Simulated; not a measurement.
# Ca4OSb2, r2SCAN: a self-consistent calculation at fixed positions

Program: an electronic-structure code (development build), plane waves with its own PAW datasets. The cell is disordered. It was generated, and needn't be a real material.

## Input

Lengths are in Å, energies in eV and positions fractional. Keys for the starting density, mixing and convergence are left out.

```yaml
crystal:
  lattice:
    - [5.779326, -0.177374, -0.422088]
    - [-0.439428, 5.720555, -0.63932]
    - [0.234359, -0.354941, 5.677675]
  atoms:
    - { symbol: Ca, position: [0.901472, 0.014565, 0.54972] }
    - { symbol: Ca, position: [0.637325, 0.857002, 0.009605] }
    - { symbol: Ca, position: [0.432163, 0.293764, 0.612575] }
    - { symbol: Ca, position: [0.171928, 0.141108, 0.078431] }
    - { symbol: O, position: [0.717807, 0.371736, 0.989298] }
    - { symbol: Sb, position: [0.883778, 0.484314, 0.383449] }
    - { symbol: Sb, position: [0.324917, 0.749682, 0.410159] }
kpoints:
  mp_grid: { grid: [3, 3, 3], shift: [0.5, 0.0, 0.5] }
magnetization:
  spin_polarized: false
scf:
  occupations: { method: fermi_dirac }
  lower_state_search: "off"
hamiltonian:
  pseudopotentials: { kind: paw }
  xc: r2scan
basis:
  ecutwfc: 500
```

## Result

- Free energy: -20853.8582 eV per cell, -2979.1226 eV per atom (its zero depends on the PAW datasets)
- Energy extrapolated to zero smearing: -20853.7658 eV per cell
- Valence electrons: 76
- k-points at the start of the run: 14
- Spin: not polarised

Electrons near each atom are the smooth valence density's integral over a sphere (radii in Å: Ca 1.40, O 0.95, Sb 1.40). The spheres may overlap, only waves up to 11 Å⁻¹ are summed, and the values aren't ionic charges.

| Atom | Electrons |
|---|---|
| Ca 1 | 8.60 |
| Ca 2 | 8.41 |
| Ca 3 | 8.50 |
| Ca 4 | 8.48 |
| O 5 | 5.47 |
| Sb 6 | 13.16 |
| Sb 7 | 13.22 |

Long-wave Fourier components of the smooth valence density, as the integral over the cell of the density times exp(-iG·r), in electrons:

| h k l | d, Å | Re | Im |
|---|---|---|---|
| 1 0 0 | 5.763 | 0.44 | 3.10 |
| 0 1 0 | 5.652 | -0.52 | -1.08 |
| 0 0 1 | 5.599 | -13.3 | -11.4 |
| 0 1 -1 | 4.391 | -0.29 | -11.9 |
| 1 -1 0 | 4.265 | -3.96 | -1.14 |
| 1 0 -1 | 4.115 | -2.42 | 12.7 |
| 1 0 1 | 3.923 | -7.55 | -0.14 |
| 1 1 0 | 3.839 | 2.32 | -11.9 |
| 0 1 1 | 3.663 | 14.1 | -0.43 |
| 1 -1 1 | 3.569 | 10.5 | 12.5 |
| 1 1 -1 | 3.421 | 3.73 | -8.64 |
| 1 -1 -1 | 3.241 | 8.49 | -9.28 |
| 1 1 1 | 2.961 | -22.7 | -3.26 |
| 2 0 0 | 2.881 | -6.54 | 13.0 |

This state isn't known to be the ground state.
